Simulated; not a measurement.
# Ta5As4, PBEsol: a self-consistent calculation at fixed positions

Program: an electronic-structure code (development build), plane waves with its own PAW datasets. The cell matches entry 8104117 of the Crystallography Open Database, at 1.008 times its volume per atom.

## Input

Lengths are in Å, energies in eV and positions fractional. Keys for the starting density, mixing and convergence are left out.

```yaml
crystal:
  lattice:
    - [0.0, 0.0, 3.439185]
    - [4.912441, -4.912441, 1.719593]
    - [4.912441, 4.912441, -1.719593]
  atoms:
    - { symbol: Ta, position: [0.0, 0.0, 0.0] }
    - { symbol: As, position: [0.284, 0.7678, 0.3358] }
    - { symbol: As, position: [0.0518, 0.6642, 0.7678] }
    - { symbol: As, position: [0.716, 0.2322, 0.6642] }
    - { symbol: As, position: [0.9482, 0.3358, 0.2322] }
    - { symbol: Ta, position: [0.3682, 0.9368, 0.6732] }
    - { symbol: Ta, position: [0.305, 0.3268, 0.9368] }
    - { symbol: Ta, position: [0.6318, 0.0632, 0.3268] }
    - { symbol: Ta, position: [0.695, 0.6732, 0.0632] }
kpoints:
  mp_grid: { grid: [6, 3, 3], shift: [0.0, 0.5, 0.5] }
magnetization:
  spin_polarized: false
scf:
  occupations: { method: fermi_dirac }
  lower_state_search: "off"
hamiltonian:
  pseudopotentials: { kind: paw }
  xc: pbesol
basis:
  ecutwfc: 420
```

## Result

- Free energy: -68289.6389 eV per cell, -7587.7377 eV per atom (its zero depends on the PAW datasets)
- Energy extrapolated to zero smearing: -68289.5794 eV per cell
- Valence electrons: 125
- k-points at the start of the run: 28
- Spin: not polarised

Electrons near each atom are the smooth valence density's integral over a sphere (radii in Å: Ta 1.40, As 1.40). The spheres may overlap, only waves up to 11 Å⁻¹ are summed, and the values aren't ionic charges.

| Atom | Electrons |
|---|---|
| Ta 1 | 11.43 |
| As 2 | 14.38 |
| As 3 | 14.37 |
| As 4 | 14.38 |
| As 5 | 14.37 |
| Ta 6 | 11.35 |
| Ta 7 | 11.35 |
| Ta 8 | 11.35 |
| Ta 9 | 11.35 |

Long-wave Fourier components of the smooth valence density, as its integral over the cell times exp(-iG·r), in electrons:

| h k l | d, Å | Re | Im |
|---|---|---|---|
| 0 0 1 | 6.947 | 10.6 | 0.00 |
| 0 1 0 | 6.947 | 10.6 | 0.00 |
| 0 1 -1 | 4.912 | -9.81 | 0.00 |
| 0 1 1 | 4.912 | -9.81 | 0.00 |
| 0 0 2 | 3.474 | -22.0 | 0.00 |
| 0 2 0 | 3.474 | -22.0 | 0.00 |
| 1 0 0 | 3.246 | 8.09 | 0.00 |
| 1 0 -1 | 3.246 | 8.10 | 0.00 |
| 1 1 -1 | 3.246 | 8.10 | 0.00 |
| 1 1 0 | 3.246 | 8.10 | 0.00 |
| 0 1 -2 | 3.107 | 13.4 | 0.00 |
| 0 1 2 | 3.107 | -4.49 | 0.00 |
| 0 2 1 | 3.107 | 13.4 | 0.00 |
| 0 2 -1 | 3.107 | -4.49 | 0.00 |

This state isn't known to be the ground state.
